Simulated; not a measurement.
# Zr4Cu2S8, PBE +U: a self-consistent calculation at fixed positions

Program: an electronic-structure code (development build), plane waves with its own PAW datasets. The cell is a slab in vacuum. It was generated, and needn't be a real material.

## Input

Lengths are in Å, energies in eV and positions fractional. Keys for the starting density, mixing and convergence are left out.

```yaml
crystal:
  lattice:
    - [7.786491, 0.0, 0.0]
    - [-4.095219, 6.23604, 0.0]
    - [0.0, 0.0, 14.355869]
  atoms:
    - { symbol: Zr, position: [0.663978, 0.826085, 0.047226] }
    - { symbol: Zr, position: [0.846898, 0.195682, 0.259125] }
    - { symbol: Zr, position: [0.67827, 0.339481, 0.047084] }
    - { symbol: Zr, position: [0.148871, 0.328571, 0.058232] }
    - { symbol: Cu, position: [0.175639, 0.858784, 0.211496], spin: 1.0 }
    - { symbol: Cu, position: [0.514697, 0.536084, 0.31673], spin: -1.0 }
    - { symbol: S, position: [0.675273, 0.855217, 0.36848] }
    - { symbol: S, position: [0.176727, 0.876871, 0.367836] }
    - { symbol: S, position: [0.673913, 0.353817, 0.366472] }
    - { symbol: S, position: [0.504482, 0.005068, 0.15595] }
    - { symbol: S, position: [0.494453, 0.501319, 0.153152] }
    - { symbol: S, position: [0.989762, 0.501461, 0.162078] }
    - { symbol: S, position: [0.165063, 0.36354, 0.36924] }
    - { symbol: S, position: [0.001601, 0.994266, 0.161105] }
kpoints:
  mp_grid: { grid: [3, 3, 1], shift: [0.0, 0.5, 0.0] }
magnetization:
  spin_polarized: true
scf:
  occupations: { method: fermi_dirac, width: 0.0321 }
hamiltonian:
  pseudopotentials: { kind: paw }
  xc: pbe
  hubbard:
    projectors: all-electron-ortho-atomic
    sites: [{ species: Cu, l: d, u_eff: 1.99 }]
basis:
  ecutwfc: 420
```

## Result

- Free energy: -37202.3479 eV per cell, -2657.3106 eV per atom (its zero depends on the PAW datasets)
- Energy extrapolated to zero smearing: -37202.3277 eV per cell
- Valence electrons: 134
- k-points at the start of the run: 5
- Spin: collinear
- Total spin moment of the cell: about -5.4 μB

Electrons near each atom are the smooth valence density's integral over a sphere (radii in Å: Zr 1.40, Cu 1.40, S 1.32). The spheres may overlap, only waves up to 11 Å⁻¹ are summed, and the values aren't ionic charges. The spin moments are the program's own, from other spheres that don't overlap.

| Atom | Electrons | Spin moment, μB |
|---|---|---|
| Zr 1 | 9.83 | -0.65 |
| Zr 2 | 9.97 | -0.07 |
| Zr 3 | 9.84 | -0.69 |
| Zr 4 | 9.88 | -0.61 |
| Cu 5 | 18.79 | -0.09 |
| Cu 6 | 18.67 | 0.15 |
| S 7 | 5.20 | 0.19 |
| S 8 | 4.90 | -0.63 |
| S 9 | 5.05 | 0.19 |
| S 10 | 5.36 | 0.01 |
| S 11 | 5.36 | -0.03 |
| S 12 | 5.49 | 0.01 |
| S 13 | 5.09 | 0.12 |
| S 14 | 5.38 | 0.01 |

Long-wave Fourier components of the smooth valence density, as its integral over the cell times exp(-iG·r), in electrons:

| h k l | d, Å | Re | Im |
|---|---|---|---|
| 0 0 1 | 14.356 | 25.6 | -94.3 |
| 0 0 2 | 7.178 | -23.7 | -10.7 |
| 1 -1 0 | 6.701 | 8.87 | 3.03 |
| 1 0 0 | 6.508 | -7.30 | 3.81 |
| 0 1 0 | 6.236 | -7.78 | 0.02 |
| 1 -1 1 | 6.072 | -7.42 | -2.04 |
| 1 -1 -1 | 6.072 | -1.79 | 7.49 |
| 1 0 1 | 5.928 | 1.46 | 7.29 |
| 1 0 -1 | 5.928 | 8.12 | 1.06 |
| 0 1 1 | 5.720 | 9.05 | -1.70 |
| 0 1 -1 | 5.720 | -0.44 | -8.18 |
| 1 -1 2 | 4.898 | -1.77 | 24.0 |
| 1 -1 -2 | 4.898 | 7.61 | -1.17 |
| 1 0 2 | 4.822 | -8.99 | -1.19 |

This state isn't known to be the ground state.
